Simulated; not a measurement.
# Sn2As4Zn2, a composed functional: a self-consistent calculation at fixed positions

Program: an electronic-structure code (development build), plane waves with its own PAW datasets. The cell is strained, with displaced atoms. It was generated, and needn't be a real material.

## Input

Lengths are in Å, energies in eV and positions fractional. Keys for the starting density, mixing and convergence are left out.

```yaml
crystal:
  lattice:
    - [0.017254, 5.828455, -0.101125]
    - [5.882449, 0.017254, 0.11429]
    - [2.835561, 3.02398, -5.773233]
  atoms:
    - { symbol: Sn, position: [0.506984, 0.491361, 0.994324] }
    - { symbol: Sn, position: [0.257142, 0.754996, 0.484729] }
    - { symbol: As, position: [0.361252, 0.362367, 0.760475] }
    - { symbol: As, position: [0.63814, 0.143189, 0.228251] }
    - { symbol: As, position: [0.859442, 0.886831, 0.756636] }
    - { symbol: As, position: [0.11095, 0.622036, 0.237001] }
    - { symbol: Zn, position: [0.980696, 0.977943, 0.010394] }
    - { symbol: Zn, position: [0.735708, 0.249403, 0.510747] }
kpoints:
  mp_grid: { grid: [3, 2, 2], shift: [0, 0, 0] }
magnetization:
  spin_polarized: false
scf:
  occupations: { method: cold, width: 0.1035 }
hamiltonian:
  pseudopotentials: { kind: paw }
  xc:
    exchange: pbe
    correlation: pbe
    exx: { coeff: 0.483, omega: 0.224 }
basis:
  ecutwfc: 420
```

## Result

The hybrid ran on the mesh above. Its free energy and density were then corrected to a 4×4×3 mesh, by adding the change that a PBE run showed between the two meshes.

- Free energy: -38138.2112 eV per cell, -4767.2764 eV per atom (its zero depends on the PAW datasets)
- Valence electrons: 112
- k-points at the start of the run: 8
- Spin: not polarised

Electrons near each atom are the smooth valence density's integral over a sphere (radii in Å: Sn 1.40, As 1.40, Zn 1.40). The spheres may overlap, only waves up to 11 Å⁻¹ are summed, and the values aren't ionic charges.

| Atom | Electrons |
|---|---|
| Sn 1 | 12.45 |
| Sn 2 | 12.26 |
| As 3 | 14.24 |
| As 4 | 14.29 |
| As 5 | 14.23 |
| As 6 | 14.24 |
| Zn 7 | 11.37 |
| Zn 8 | 11.28 |

Long-wave Fourier components of the smooth valence density, as its integral over the cell times exp(-iG·r), in electrons:

| h k l | d, Å | Re | Im |
|---|---|---|---|
| 0 0 1 | 5.774 | 4.36 | -0.53 |
| 0 1 0 | 5.324 | -0.40 | -0.91 |
| 1 0 1 | 5.276 | -0.33 | 0.20 |
| 0 1 1 | 5.158 | 1.10 | 0.76 |
| 1 0 0 | 5.130 | -0.84 | 2.58 |
| 1 1 1 | 4.152 | -0.37 | 2.44 |
| 1 -1 0 | 4.124 | -0.16 | -0.94 |
| 1 -1 1 | 3.442 | 31.8 | 43.3 |
| 1 1 0 | 3.376 | 34.3 | 45.6 |
| 1 1 2 | 3.367 | 39.0 | -40.4 |
| 0 1 -1 | 3.280 | -1.77 | -1.15 |
| 1 -1 -1 | 3.276 | 36.6 | -42.6 |
| 1 0 2 | 3.264 | 1.97 | -1.01 |
| 0 1 2 | 3.164 | -2.72 | -0.25 |

This state isn't known to be the ground state.
